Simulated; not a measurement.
# NTb, PBE: a self-consistent calculation at fixed positions

Program: an electronic-structure code (development build), plane waves with its own PAW datasets. The cell is a known structure type with other elements put in, at an estimated volume. It was generated, and needn't be a real material.

## Input

Lengths are in Å, energies in eV and positions fractional. Keys for the starting density, mixing and convergence are left out.

```yaml
crystal:
  lattice:
    - [0.0, 2.509489, 2.509489]
    - [2.509489, 0.0, 2.509489]
    - [2.509489, 2.509489, 0.0]
  atoms:
    - { symbol: "N", position: [0.5, 0.5, 0.5] }
    - { symbol: Tb, position: [0.0, 0.0, 0.0] }
kpoints:
  mp_grid: { grid: [6, 6, 6], shift: [0.0, 0.0, 0.0] }
magnetization:
  spin_polarized: false
scf:
  occupations: { method: fermi_dirac }
  lower_state_search: "off"
hamiltonian:
  pseudopotentials: { kind: paw }
  xc: pbe
basis:
  ecutwfc: 420
```

## Result

- Free energy: -10325.4103 eV per cell, -5162.7052 eV per atom (its zero depends on the PAW datasets)
- Energy extrapolated to zero smearing: -10325.0432 eV per cell
- Valence electrons: 24
- k-points at the start of the run: 16
- Spin: not polarised

Electrons near each atom are the smooth valence density's integral over a sphere (radii in Å: N 1.02, Tb 1.40). The spheres may overlap, only waves up to 11 Å⁻¹ are summed, and the values aren't ionic charges.

| Atom | Electrons |
|---|---|
| N 1 | 4.72 |
| Tb 2 | 16.91 |

Long-wave Fourier components of the smooth valence density, as its integral over the cell times exp(-iG·r), in electrons:

| h k l | d, Å | Re | Im |
|---|---|---|---|
| 0 1 0 | 2.898 | 7.94 | 0.00 |
| 1 0 0 | 2.898 | 7.94 | 0.00 |
| 0 0 1 | 2.898 | 7.94 | 0.00 |
| 1 1 1 | 2.898 | 7.94 | 0.00 |
| 0 1 1 | 2.510 | 12.9 | 0.00 |
| 1 0 1 | 2.510 | 12.9 | 0.00 |
| 1 1 0 | 2.510 | 12.9 | 0.00 |
| 1 -1 0 | 1.774 | 7.93 | 0.00 |
| 0 1 -1 | 1.774 | 7.93 | 0.00 |
| 1 0 -1 | 1.774 | 7.93 | 0.00 |
| 1 2 1 | 1.774 | 7.93 | 0.00 |
| 2 1 1 | 1.774 | 7.93 | 0.00 |
| 1 1 2 | 1.774 | 7.93 | 0.00 |
| 0 2 1 | 1.513 | 3.76 | 0.00 |

This state isn't known to be the ground state.
